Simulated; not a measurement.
# HfGe2Rh2, HSE06: a self-consistent calculation at fixed positions

Program: an electronic-structure code (development build), plane waves with its own PAW datasets. The cell is a known structure type with other elements put in, then strained and with its atoms displaced. It was generated, and needn't be a real material.

## Input

Lengths are in Å, energies in eV and positions fractional. Keys for the starting density, mixing and convergence are left out.

```yaml
crystal:
  lattice:
    - [-0.034746, 4.033429, 0.033003]
    - [4.079735, -0.034746, -0.016355]
    - [2.041709, 1.960568, -4.691904]
  atoms:
    - { symbol: Hf, position: [0.963621, 0.986101, 0.046433] }
    - { symbol: Ge, position: [0.408843, 0.399205, 0.223214] }
    - { symbol: Ge, position: [0.622505, 0.611375, 0.761216] }
    - { symbol: Rh, position: [0.749388, 0.287407, 0.482529] }
    - { symbol: Rh, position: [0.198507, 0.76472, 0.524298] }
kpoints:
  mp_grid: { grid: [3, 3, 3], shift: [0, 0, 0] }
magnetization:
  spin_polarized: false
scf:
  occupations: { method: fermi_dirac, width: 0.0261 }
hamiltonian:
  pseudopotentials: { kind: paw }
  xc: hse06
basis:
  ecutwfc: 420
```

## Result

The hybrid ran on the mesh above. Its free energy and density were then corrected to a 5×5×4 mesh, by adding the change that a PBE run showed between the two meshes.

- Free energy: -37125.2848 eV per cell, -7425.0570 eV per atom (its zero depends on the PAW datasets)
- Valence electrons: 88
- k-points at the start of the run: 14
- Spin: not polarised

Electrons near each atom are the smooth valence density's integral over a sphere (radii in Å: Hf 1.40, Ge 1.40, Rh 1.40). The spheres may overlap, only waves up to 11 Å⁻¹ are summed, and the values aren't ionic charges.

| Atom | Electrons |
|---|---|
| Hf 1 | 23.74 |
| Ge 2 | 13.81 |
| Ge 3 | 13.94 |
| Rh 4 | 16.77 |
| Rh 5 | 16.79 |

Long-wave Fourier components of the smooth valence density, as its integral over the cell times exp(-iG·r), in electrons:

| h k l | d, Å | Re | Im |
|---|---|---|---|
| 0 0 1 | 4.700 | -4.30 | -5.47 |
| 0 1 1 | 3.753 | 2.37 | -3.94 |
| 0 1 0 | 3.731 | 0.70 | 2.58 |
| 1 0 0 | 3.728 | 6.17 | 6.76 |
| 1 0 1 | 3.684 | 3.43 | -0.57 |
| 1 -1 0 | 2.893 | 15.9 | -5.63 |
| 1 1 1 | 2.844 | 14.7 | -0.71 |
| 0 1 2 | 2.494 | 27.2 | -7.21 |
| 1 0 -1 | 2.494 | 16.8 | 5.23 |
| 1 -1 -1 | 2.483 | 31.9 | 12.1 |
| 0 1 -1 | 2.475 | 26.3 | 4.31 |
| 1 0 2 | 2.455 | 22.5 | -5.42 |
| 1 -1 1 | 2.445 | 33.3 | 3.08 |
| 1 1 0 | 2.439 | 34.9 | 4.08 |

This state isn't known to be the ground state.
